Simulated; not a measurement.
# Cd2Br4CuHg2Ti, a composed functional: a self-consistent calculation at fixed positions

Program: an electronic-structure code (development build), plane waves with its own PAW datasets. The cell is a stack of two films. It was generated, and needn't be a real material.

## Input

Lengths are in Å, energies in eV and positions fractional. Keys for the starting density, mixing and convergence are left out.

```yaml
crystal:
  lattice:
    - [4.288122, 0.061105, 0.003173]
    - [2.091142, -3.743645, 0.021567]
    - [0.012353, -0.089807, 16.593954]
  atoms:
    - { symbol: Cd, position: [0.787396, 0.314505, 0.172945] }
    - { symbol: Cd, position: [0.487356, 0.964382, 0.521119] }
    - { symbol: Br, position: [0.154935, 0.62417, 0.090469] }
    - { symbol: Br, position: [0.800763, 0.319155, 0.436959] }
    - { symbol: Br, position: [0.470978, 0.960786, 0.265725] }
    - { symbol: Br, position: [0.125658, 0.659424, 0.612396] }
    - { symbol: Cu, position: [0.811003, 0.650542, 0.875164] }
    - { symbol: Hg, position: [0.151635, 0.960744, 0.936956] }
    - { symbol: Hg, position: [0.129719, 0.95231, 0.75769] }
    - { symbol: Ti, position: [0.464298, 0.315381, 0.814438] }
kpoints:
  mp_grid: { grid: [5, 5, 1], shift: [0.0, 0.0, 0.0] }
magnetization:
  spin_polarized: false
scf:
  occupations: { method: fermi_dirac }
  lower_state_search: "off"
hamiltonian:
  pseudopotentials: { kind: paw }
  xc: { exchange: slater, correlation: lda }
basis:
  ecutwfc: 420
```

## Result

- Free energy: -63063.5009 eV per cell, -6306.3501 eV per atom (its zero depends on the PAW datasets)
- Energy extrapolated to zero smearing: -63063.4076 eV per cell
- Valence electrons: 139
- k-points at the start of the run: 13
- Spin: not polarised

Electrons near each atom are the smooth valence density's integral over a sphere (radii in Å: Cd 1.40, Br 1.40, Cu 1.40, Hg 1.40, Ti 1.40). The spheres may overlap, only waves up to 11 Å⁻¹ are summed, and the values aren't ionic charges.

| Atom | Electrons |
|---|---|
| Cd 1 | 18.52 |
| Cd 2 | 18.54 |
| Br 3 | 6.02 |
| Br 4 | 6.00 |
| Br 5 | 5.98 |
| Br 6 | 6.03 |
| Cu 7 | 18.53 |
| Hg 8 | 18.60 |
| Hg 9 | 18.76 |
| Ti 10 | 10.80 |

Long-wave Fourier components of the smooth valence density, as its integral over the cell times exp(-iG·r), in electrons:

| h k l | d, Å | Re | Im |
|---|---|---|---|
| 0 0 1 | 16.593 | 20.3 | 27.8 |
| 0 0 2 | 8.297 | -3.74 | 14.9 |
| 0 0 3 | 5.531 | -49.5 | 16.1 |
| 0 0 4 | 4.148 | 3.13 | 8.33 |
| 1 0 0 | 3.773 | 6.93 | 0.90 |
| 0 1 0 | 3.773 | 21.5 | 5.95 |
| 0 1 1 | 3.688 | -32.6 | 16.5 |
| 1 1 0 | 3.683 | 8.24 | -22.3 |
| 1 0 -1 | 3.683 | 4.42 | -6.37 |
| 1 0 1 | 3.676 | 44.8 | 11.0 |
| 0 1 -1 | 3.671 | 10.2 | -11.1 |
| 1 1 1 | 3.600 | 13.4 | -7.92 |
| 1 1 -1 | 3.590 | 22.1 | -2.41 |
| 0 1 2 | 3.448 | -3.25 | 16.7 |

This state isn't known to be the ground state.
